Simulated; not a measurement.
# Eu2As2Ag2, r2SCAN: a self-consistent calculation at fixed positions

Program: an electronic-structure code (development build), plane waves with its own PAW datasets. The cell is disordered. It was generated, and needn't be a real material.

## Input

Lengths are in Å, energies in eV and positions fractional. Keys for the starting density, mixing and convergence are left out.

```yaml
crystal:
  lattice:
    - [5.243864, -0.73009, 3.548298]
    - [0.022934, 5.049856, -0.776632]
    - [-0.913549, 0.575431, 4.942961]
  atoms:
    - { symbol: Eu, position: [0.832249, 0.321927, 0.461744] }
    - { symbol: Eu, position: [0.480728, 0.704797, 0.398903] }
    - { symbol: As, position: [0.050772, 0.328083, 0.866284] }
    - { symbol: As, position: [0.25821, 0.149051, 0.428064] }
    - { symbol: Ag, position: [0.837309, 0.837677, 0.789966] }
    - { symbol: Ag, position: [0.354896, 0.069531, 0.901517] }
kpoints:
  mp_grid: { grid: [3, 4, 4], shift: [0.5, 0.0, 0.5] }
magnetization:
  spin_polarized: false
scf:
  occupations: { method: fermi_dirac, width: 0.0287 }
  lower_state_search: standard
hamiltonian:
  pseudopotentials: { kind: paw }
  xc: r2scan
basis:
  ecutwfc: 500
```

## Result

- Free energy: -42483.7458 eV per cell, -7080.6243 eV per atom (its zero depends on the PAW datasets)
- Energy extrapolated to zero smearing: -42483.7301 eV per cell
- Valence electrons: 102
- k-points at the start of the run: 24
- Spin: not polarised

Electrons near each atom are the smooth valence density's integral over a sphere (radii in Å: Eu 1.40, As 1.40, Ag 1.40). The spheres may overlap, only waves up to 11 Å⁻¹ are summed, and the values aren't ionic charges.

| Atom | Electrons |
|---|---|
| Eu 1 | 14.82 |
| Eu 2 | 14.77 |
| As 3 | 14.29 |
| As 4 | 14.36 |
| Ag 5 | 18.10 |
| Ag 6 | 18.15 |

Long-wave Fourier components of the smooth valence density, as its integral over the cell times exp(-iG·r), in electrons:

| h k l | d, Å | Re | Im |
|---|---|---|---|
| 1 0 0 | 5.776 | 3.37 | -5.80 |
| 0 1 0 | 5.008 | 15.2 | -13.8 |
| 0 0 1 | 4.671 | -8.88 | 17.8 |
| 1 0 1 | 4.591 | -0.02 | 9.66 |
| 1 -1 0 | 4.212 | 8.88 | 2.34 |
| 1 -1 1 | 3.596 | 4.37 | 1.22 |
| 0 1 1 | 3.488 | 8.67 | 11.2 |
| 1 1 0 | 3.464 | -25.5 | -26.5 |
| 0 1 -1 | 3.348 | 10.4 | -9.57 |
| 1 1 1 | 3.206 | -29.6 | -4.28 |
| 1 0 -1 | 3.098 | 11.1 | -19.8 |
| 2 0 1 | 3.029 | -2.03 | -3.74 |
| 2 0 0 | 2.888 | -6.18 | 28.3 |
| 2 -1 1 | 2.824 | -25.6 | 44.5 |

This state isn't known to be the ground state.
